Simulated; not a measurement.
# Nb2LaBa3O9, r2SCAN: a self-consistent calculation at fixed positions

Program: an electronic-structure code (development build), plane waves with its own PAW datasets. The cell is a known structure type with other elements put in, at an estimated volume. It was generated, and needn't be a real material.

## Input

Lengths are in Å, energies in eV and positions fractional. Keys for the starting density, mixing and convergence are left out.

```yaml
crystal:
  lattice:
    - [2.97904, 5.159835, 0.0]
    - [-2.979029, 5.159835, 0.0]
    - [0.0, 0.0, 7.3226]
  atoms:
    - { symbol: Nb, position: [0.3333, 0.3334, 0.174] }
    - { symbol: Nb, position: [0.6667, 0.6666, 0.826] }
    - { symbol: La, position: [0.0, 0.0, 0.5] }
    - { symbol: Ba, position: [0.0, 0.0, 0.0] }
    - { symbol: Ba, position: [0.3333, 0.3334, 0.6659] }
    - { symbol: Ba, position: [0.6667, 0.6666, 0.3341] }
    - { symbol: O, position: [0.5, 0.5, 0.0] }
    - { symbol: O, position: [0.0, 0.5, 0.0] }
    - { symbol: O, position: [0.5, 0.0, 0.0] }
    - { symbol: O, position: [0.1732, 0.1732, 0.3216] }
    - { symbol: O, position: [0.6536, 0.1732, 0.3216] }
    - { symbol: O, position: [0.1732, 0.6536, 0.3216] }
    - { symbol: O, position: [0.3464, 0.8268, 0.6784] }
    - { symbol: O, position: [0.8268, 0.8268, 0.6784] }
    - { symbol: O, position: [0.8268, 0.3464, 0.6784] }
kpoints:
  mp_grid: { grid: [4, 4, 3], shift: [0.0, 0.0, 0.0] }
magnetization:
  spin_polarized: false
scf:
  occupations: { method: cold, width: 0.0434 }
  lower_state_search: "off"
hamiltonian:
  pseudopotentials: { kind: paw }
  xc: r2scan
basis:
  ecutwfc: 500
```

## Result

- Free energy: -38426.0225 eV per cell, -2561.7348 eV per atom (its zero depends on the PAW datasets)
- Energy extrapolated to zero smearing: -38426.0224 eV per cell
- Valence electrons: 121
- k-points at the start of the run: 17
- Spin: not polarised

Electrons near each atom are the smooth valence density's integral over a sphere (radii in Å: Nb 1.40, La 1.40, Ba 1.40, O 0.95). The spheres may overlap, only waves up to 11 Å⁻¹ are summed, and the values aren't ionic charges.

| Atom | Electrons |
|---|---|
| Nb 1 | 11.74 |
| Nb 2 | 11.74 |
| La 3 | 8.79 |
| Ba 4 | 7.35 |
| Ba 5 | 7.35 |
| Ba 6 | 7.35 |
| O 7 | 5.70 |
| O 8 | 5.70 |
| O 9 | 5.70 |
| O 10 | 5.78 |
| O 11 | 5.78 |
| O 12 | 5.78 |
| O 13 | 5.78 |
| O 14 | 5.78 |
| O 15 | 5.78 |

Long-wave Fourier components of the smooth valence density, as its integral over the cell times exp(-iG·r), in electrons:

| h k l | d, Å | Re | Im |
|---|---|---|---|
| 0 0 1 | 7.323 | 3.59 | 0.00 |
| 1 1 0 | 5.160 | -3.90 | 0.00 |
| 1 0 0 | 5.160 | -3.90 | 0.00 |
| 0 1 0 | 5.160 | -3.92 | 0.00 |
| 1 0 1 | 4.218 | -23.7 | 0.00 |
| 1 0 -1 | 4.218 | 5.29 | 0.00 |
| 1 1 1 | 4.218 | 5.29 | 0.00 |
| 1 1 -1 | 4.218 | -23.7 | 0.00 |
| 0 1 1 | 4.218 | -23.7 | 0.00 |
| 0 1 -1 | 4.218 | 5.29 | 0.00 |
| 0 0 2 | 3.661 | -7.30 | 0.00 |
| 1 0 2 | 2.986 | -1.18 | 0.00 |
| 1 0 -2 | 2.986 | 14.0 | 0.00 |
| 1 1 2 | 2.986 | 14.0 | 0.00 |

This state isn't known to be the ground state.
